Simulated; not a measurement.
# MgO, PBE: a self-consistent calculation at fixed positions

Program: an electronic-structure code (development build), plane waves with its own PAW datasets. The system is an isolated atom, molecule or cluster in a periodic box.

## Input

Lengths are in Å, energies in eV and positions fractional. Keys for the starting density, mixing and convergence are left out.

```yaml
crystal:
  lattice:
    - [5.724161, 0.0, 0.0]
    - [0.0, 9.679138, 0.0]
    - [0.0, 0.0, 9.629554]
  atoms:
    - { symbol: Mg, position: [0.376473, 0.545935, 0.70057] }
    - { symbol: O, position: [0.458336, 0.776198, 0.566264] }
kpoints:
  mp_grid: { grid: [1, 1, 1], shift: [0.0, 0.0, 0.0] }
magnetization:
  spin_polarized: false
scf:
  occupations: { method: fermi_dirac }
  lower_state_search: "off"
hamiltonian:
  pseudopotentials: { kind: paw }
  xc: pbe
basis:
  ecutwfc: 420
```

## Result

- Free energy: -2485.2354 eV per cell, -1242.6177 eV per atom (its zero depends on the PAW datasets)
- Energy extrapolated to zero smearing: -2485.0737 eV per cell
- Valence electrons: 16
- k-points at the start of the run: 1
- Spin: not polarised

Electrons near each atom are the smooth valence density's integral over a sphere (radii in Å: Mg 1.40, O 0.95). The spheres may overlap, only waves up to 11 Å⁻¹ are summed, and the values aren't ionic charges.

| Atom | Electrons |
|---|---|
| Mg 1 | 8.54 |
| O 2 | 5.20 |

Long-wave Fourier components of the smooth valence density, as its integral over the cell times exp(-iG·r), in electrons:

| h k l | d, Å | Re | Im |
|---|---|---|---|
| 0 1 0 | 9.679 | -7.72 | 8.71 |
| 0 0 1 | 9.630 | -8.45 | 11.2 |
| 0 1 1 | 6.827 | -3.06 | -13.8 |
| 0 1 -1 | 6.827 | 6.41 | 1.43 |
| 1 0 0 | 5.724 | -11.6 | -7.42 |
| 1 1 0 | 4.927 | 7.81 | -1.69 |
| 1 -1 0 | 4.927 | 1.72 | 12.2 |
| 1 0 1 | 4.920 | 12.7 | -4.70 |
| 1 0 -1 | 4.920 | 0.62 | 10.8 |
| 0 2 0 | 4.840 | 1.63 | -2.69 |
| 0 0 2 | 4.815 | -3.02 | -8.84 |
| 1 1 1 | 4.386 | -4.07 | 10.6 |
| 1 1 -1 | 4.386 | -1.27 | -3.19 |
| 1 -1 1 | 4.386 | -7.81 | -3.77 |

This state isn't known to be the ground state.
